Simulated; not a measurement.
# B2Er, PBE: a self-consistent calculation at fixed positions

Program: an electronic-structure code (development build), plane waves with its own PAW datasets. The cell is a known structure type with other elements put in, at an estimated volume. It was generated, and needn't be a real material.

## Input

Lengths are in Å, energies in eV and positions fractional. Keys for the starting density, mixing and convergence are left out.

```yaml
crystal:
  lattice:
    - [3.233788, 0.0, 0.0]
    - [-1.616894, 2.800543, 0.0]
    - [0.0, 0.0, 3.694205]
  atoms:
    - { symbol: B, position: [0.3333, 0.6667, 0.5] }
    - { symbol: B, position: [0.6666, 0.3333, 0.5] }
    - { symbol: Er, position: [0.0, 0.0, 0.0] }
kpoints:
  mp_grid: { grid: [6, 6, 5], shift: [0.0, 0.0, 0.5] }
magnetization:
  spin_polarized: false
scf:
  occupations: { method: fermi_dirac }
  lower_state_search: "off"
hamiltonian:
  pseudopotentials: { kind: paw }
  xc: pbe
basis:
  ecutwfc: 420
```

## Result

- Free energy: -12399.1653 eV per cell, -4133.0551 eV per atom (its zero depends on the PAW datasets)
- Energy extrapolated to zero smearing: -12398.9291 eV per cell
- Valence electrons: 28
- k-points at the start of the run: 39
- Spin: not polarised

Electrons near each atom are the smooth valence density's integral over a sphere (radii in Å: B 1.15, Er 1.40). The spheres may overlap, only waves up to 11 Å⁻¹ are summed, and the values aren't ionic charges.

| Atom | Electrons |
|---|---|
| B 1 | 3.06 |
| B 2 | 3.06 |
| Er 3 | 20.33 |

Long-wave Fourier components of the smooth valence density, as its integral over the cell times exp(-iG·r), in electrons:

| h k l | d, Å | Re | Im |
|---|---|---|---|
| 0 0 1 | 3.694 | 12.7 | 0.00 |
| 0 1 0 | 2.800 | 12.6 | 0.00 |
| 1 0 0 | 2.800 | 12.6 | 0.00 |
| 1 -1 0 | 2.800 | 12.6 | 0.00 |
| 0 1 1 | 2.232 | 12.2 | 0.00 |
| 0 1 -1 | 2.232 | 12.2 | 0.00 |
| 1 0 1 | 2.232 | 12.2 | 0.00 |
| 1 0 -1 | 2.232 | 12.2 | 0.00 |
| 1 -1 1 | 2.232 | 12.2 | 0.00 |
| 1 -1 -1 | 2.232 | 12.2 | 0.00 |
| 0 0 2 | 1.847 | 9.80 | 0.00 |
| 1 1 0 | 1.617 | 7.75 | 0.00 |
| 1 -2 0 | 1.617 | 7.75 | 0.00 |
| 2 -1 0 | 1.617 | 7.75 | 0.00 |

This state isn't known to be the ground state.
